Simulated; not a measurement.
# Ag3Ca3P3, PBE: a self-consistent calculation at fixed positions

Program: an electronic-structure code (development build), plane waves with its own PAW datasets. The cell is a known structure type with other elements put in, then strained and with its atoms displaced. It was generated, and needn't be a real material.

## Input

Lengths are in Å, energies in eV and positions fractional. Keys for the starting density, mixing and convergence are left out.

```yaml
crystal:
  lattice:
    - [7.299906, 0.120218, 0.083822]
    - [-3.545841, 6.127233, 0.029197]
    - [0.049684, 0.048668, 4.153113]
  atoms:
    - { symbol: Ag, position: [0.233552, 0.996034, 0.963028] }
    - { symbol: Ag, position: [0.759228, 0.770226, 0.018603] }
    - { symbol: Ag, position: [0.026627, 0.273579, 0.992975] }
    - { symbol: Ca, position: [0.540397, 0.973843, 0.419187] }
    - { symbol: Ca, position: [0.393664, 0.387916, 0.564056] }
    - { symbol: Ca, position: [0.018707, 0.57339, 0.466758] }
    - { symbol: P, position: [0.307515, 0.639754, 0.942141] }
    - { symbol: P, position: [0.672138, 0.342598, 0.025333] }
    - { symbol: P, position: [0.985558, 0.030842, 0.48596] }
kpoints:
  mp_grid: { grid: [3, 3, 4], shift: [0.5, 0.5, 0.5] }
magnetization:
  spin_polarized: false
scf:
  occupations: { method: gaussian, width: 0.0806 }
  lower_state_search: "off"
hamiltonian:
  pseudopotentials: { kind: paw }
  xc: pbe
basis:
  ecutwfc: 420
```

## Result

- Free energy: -30495.0054 eV per cell, -3388.3339 eV per atom (its zero depends on the PAW datasets)
- Energy extrapolated to zero smearing: -30495.0054 eV per cell
- Valence electrons: 102
- k-points at the start of the run: 18
- Spin: not polarised

Electrons near each atom are the smooth valence density's integral over a sphere (radii in Å: Ag 1.40, Ca 1.40, P 1.39). The spheres may overlap, only waves up to 11 Å⁻¹ are summed, and the values aren't ionic charges.

| Atom | Electrons |
|---|---|
| Ag 1 | 18.04 |
| Ag 2 | 18.01 |
| Ag 3 | 18.24 |
| Ca 4 | 8.48 |
| Ca 5 | 8.56 |
| Ca 6 | 8.51 |
| P 7 | 4.62 |
| P 8 | 4.39 |
| P 9 | 4.45 |

Long-wave Fourier components of the smooth valence density, as the integral over the cell of the density times exp(-iG·r), in electrons:

| h k l | d, Å | Re | Im |
|---|---|---|---|
| 1 0 0 | 6.376 | 13.9 | -6.73 |
| 1 -1 0 | 6.195 | 11.5 | 2.57 |
| 0 1 0 | 6.184 | 10.2 | -0.93 |
| 0 0 1 | 4.152 | 28.3 | 0.61 |
| 2 -1 0 | 3.648 | -10.4 | 17.7 |
| 1 1 0 | 3.641 | -19.6 | -14.2 |
| 1 -2 0 | 3.539 | -8.80 | -16.3 |
| 1 0 1 | 3.530 | 23.7 | 0.96 |
| 0 1 1 | 3.483 | 16.4 | -0.73 |
| 1 -1 1 | 3.462 | 18.1 | 5.29 |
| 1 -1 -1 | 3.436 | 13.0 | -4.08 |
| 1 0 -1 | 3.430 | 7.07 | 0.47 |
| 0 1 -1 | 3.411 | 8.86 | 2.01 |
| 2 0 0 | 3.188 | -2.13 | -4.02 |

This state isn't known to be the ground state.
